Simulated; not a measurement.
# YVBa2O6, PBE: a self-consistent calculation at fixed positions

Program: an electronic-structure code (development build), plane waves with its own PAW datasets. The cell is a known structure type with other elements put in, then strained and with its atoms displaced. It was generated, and needn't be a real material.

## Input

Lengths are in Å, energies in eV and positions fractional. Keys for the starting density, mixing and convergence are left out.

```yaml
crystal:
  lattice:
    - [0.036524, 4.323031, 4.135511]
    - [4.21846, 0.056153, 4.115882]
    - [4.203133, 4.288075, 0.07148]
  atoms:
    - { symbol: "Y", position: [0.004696, 0.00136, 0.008876] }
    - { symbol: V, position: [0.486666, 0.509305, 0.478878] }
    - { symbol: Ba, position: [0.265173, 0.242483, 0.241821] }
    - { symbol: Ba, position: [0.74274, 0.74696, 0.749434] }
    - { symbol: O, position: [0.74526, 0.248307, 0.261322] }
    - { symbol: O, position: [0.249813, 0.754808, 0.245967] }
    - { symbol: O, position: [0.264072, 0.723899, 0.732611] }
    - { symbol: O, position: [0.744776, 0.239622, 0.743798] }
    - { symbol: O, position: [0.264836, 0.244551, 0.743011] }
    - { symbol: O, position: [0.734659, 0.732628, 0.269861] }
kpoints:
  mp_grid: { grid: [4, 4, 4], shift: [0.0, 0.0, 0.5] }
magnetization:
  spin_polarized: false
scf:
  occupations: { method: fermi_dirac }
  lower_state_search: "off"
hamiltonian:
  pseudopotentials: { kind: paw }
  xc: pbe
basis:
  ecutwfc: 420
```

## Result

- Free energy: -22077.6988 eV per cell, -2207.7699 eV per atom (its zero depends on the PAW datasets)
- Energy extrapolated to zero smearing: -22077.6953 eV per cell
- Valence electrons: 80
- k-points at the start of the run: 32
- Spin: not polarised

Electrons near each atom are the smooth valence density's integral over a sphere (radii in Å: Y 1.40, V 1.40, Ba 1.40, O 0.95). The spheres may overlap, only waves up to 11 Å⁻¹ are summed, and the values aren't ionic charges.

| Atom | Electrons |
|---|---|
| Y 1 | 9.49 |
| V 2 | 12.66 |
| Ba 3 | 7.37 |
| Ba 4 | 7.37 |
| O 5 | 5.67 |
| O 6 | 5.69 |
| O 7 | 5.62 |
| O 8 | 5.59 |
| O 9 | 5.68 |
| O 10 | 5.64 |

Long-wave Fourier components of the smooth valence density, as its integral over the cell times exp(-iG·r), in electrons:

| h k l | d, Å | Re | Im |
|---|---|---|---|
| 1 1 1 | 4.895 | -4.53 | -2.46 |
| 1 0 0 | 4.838 | -5.26 | -0.99 |
| 0 1 0 | 4.809 | -3.07 | 0.35 |
| 0 0 1 | 4.784 | -4.16 | -1.69 |
| 1 0 1 | 4.277 | 16.3 | 0.43 |
| 0 1 1 | 4.192 | 16.8 | -0.66 |
| 1 1 0 | 4.089 | 16.7 | 0.09 |
| 1 1 2 | 3.001 | 11.1 | 0.13 |
| 2 1 1 | 2.988 | 10.9 | 0.72 |
| 1 -1 0 | 2.987 | 11.1 | 1.07 |
| 1 2 1 | 2.946 | 11.1 | -0.93 |
| 0 1 -1 | 2.924 | 10.7 | -1.49 |
| 1 0 -1 | 2.909 | 10.9 | -0.66 |
| 2 1 2 | 2.586 | -3.61 | -3.49 |

This state isn't known to be the ground state.
